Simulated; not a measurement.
# PtMn2Cl6, r2SCAN: a self-consistent calculation at fixed positions

Program: an electronic-structure code (development build), plane waves with its own PAW datasets. The cell is a known structure type with other elements put in, then strained and with its atoms displaced. It was generated, and needn't be a real material.

## Input

Lengths are in Å, energies in eV and positions fractional. Keys for the starting density, mixing and convergence are left out.

```yaml
crystal:
  lattice:
    - [0.162948, 4.647763, 4.606499]
    - [4.634141, 0.188493, 4.580955]
    - [4.724533, 4.712611, 0.098101]
  atoms:
    - { symbol: Pt, position: [0.978482, 0.992487, 0.986666] }
    - { symbol: Mn, position: [0.218301, 0.261857, 0.243698] }
    - { symbol: Mn, position: [0.731081, 0.734389, 0.743471] }
    - { symbol: Cl, position: [0.786472, 0.275941, 0.226962] }
    - { symbol: Cl, position: [0.206689, 0.804251, 0.233073] }
    - { symbol: Cl, position: [0.24799, 0.772168, 0.77416] }
    - { symbol: Cl, position: [0.756753, 0.227555, 0.773784] }
    - { symbol: Cl, position: [0.257218, 0.205811, 0.747548] }
    - { symbol: Cl, position: [0.777977, 0.749479, 0.251146] }
kpoints:
  mp_grid: { grid: [4, 4, 4], shift: [0.5, 0.0, 0.5] }
magnetization:
  spin_polarized: true
  magnetic_field: 241.48
scf:
  occupations: { method: fermi_dirac }
hamiltonian:
  pseudopotentials: { kind: paw }
  xc: r2scan
basis:
  ecutwfc: 500
```

## Result

- Free energy: -26845.9457 eV per cell, -2982.8829 eV per atom (its zero depends on the PAW datasets)
- Energy extrapolated to zero smearing: -26845.8855 eV per cell
- Valence electrons: 90
- k-points at the start of the run: 32
- Spin: collinear
- Total spin moment of the cell: about 11.4 μB

Electrons near each atom are the smooth valence density's integral over a sphere (radii in Å: Pt 1.40, Mn 1.40, Cl 1.28). The spheres may overlap, only waves up to 11 Å⁻¹ are summed, and the values aren't ionic charges. The spin moments are the program's own, from other spheres that don't overlap.

| Atom | Electrons | Spin moment, μB |
|---|---|---|
| Pt 1 | 18.45 | 0.02 |
| Mn 2 | 13.45 | 4.97 |
| Mn 3 | 13.43 | 5.02 |
| Cl 4 | 6.26 | 0.07 |
| Cl 5 | 6.38 | 0.05 |
| Cl 6 | 6.67 | 0.04 |
| Cl 7 | 6.69 | 0.04 |
| Cl 8 | 6.36 | 0.05 |
| Cl 9 | 6.61 | 0.04 |

Long-wave Fourier components of the smooth valence density, as its integral over the cell times exp(-iG·r), in electrons:

| h k l | d, Å | Re | Im |
|---|---|---|---|
| 1 1 1 | 5.456 | 18.8 | 4.10 |
| 0 0 1 | 5.302 | 17.8 | 1.13 |
| 1 0 0 | 5.205 | 19.5 | 2.09 |
| 0 1 0 | 5.166 | 16.5 | 0.58 |
| 0 1 1 | 4.592 | -0.23 | 2.42 |
| 1 0 1 | 4.580 | 0.42 | -4.94 |
| 1 1 0 | 4.543 | -0.20 | -4.37 |
| 1 1 2 | 3.335 | 24.1 | 12.0 |
| 2 1 1 | 3.269 | 22.6 | 9.20 |
| 1 2 1 | 3.254 | 24.8 | 9.36 |
| 1 0 -1 | 3.206 | 24.9 | 5.78 |
| 0 1 -1 | 3.183 | 25.2 | -2.60 |
| 1 -1 0 | 3.157 | 24.8 | 0.43 |
| 2 1 2 | 2.828 | 8.84 | 4.25 |

This state isn't known to be the ground state.
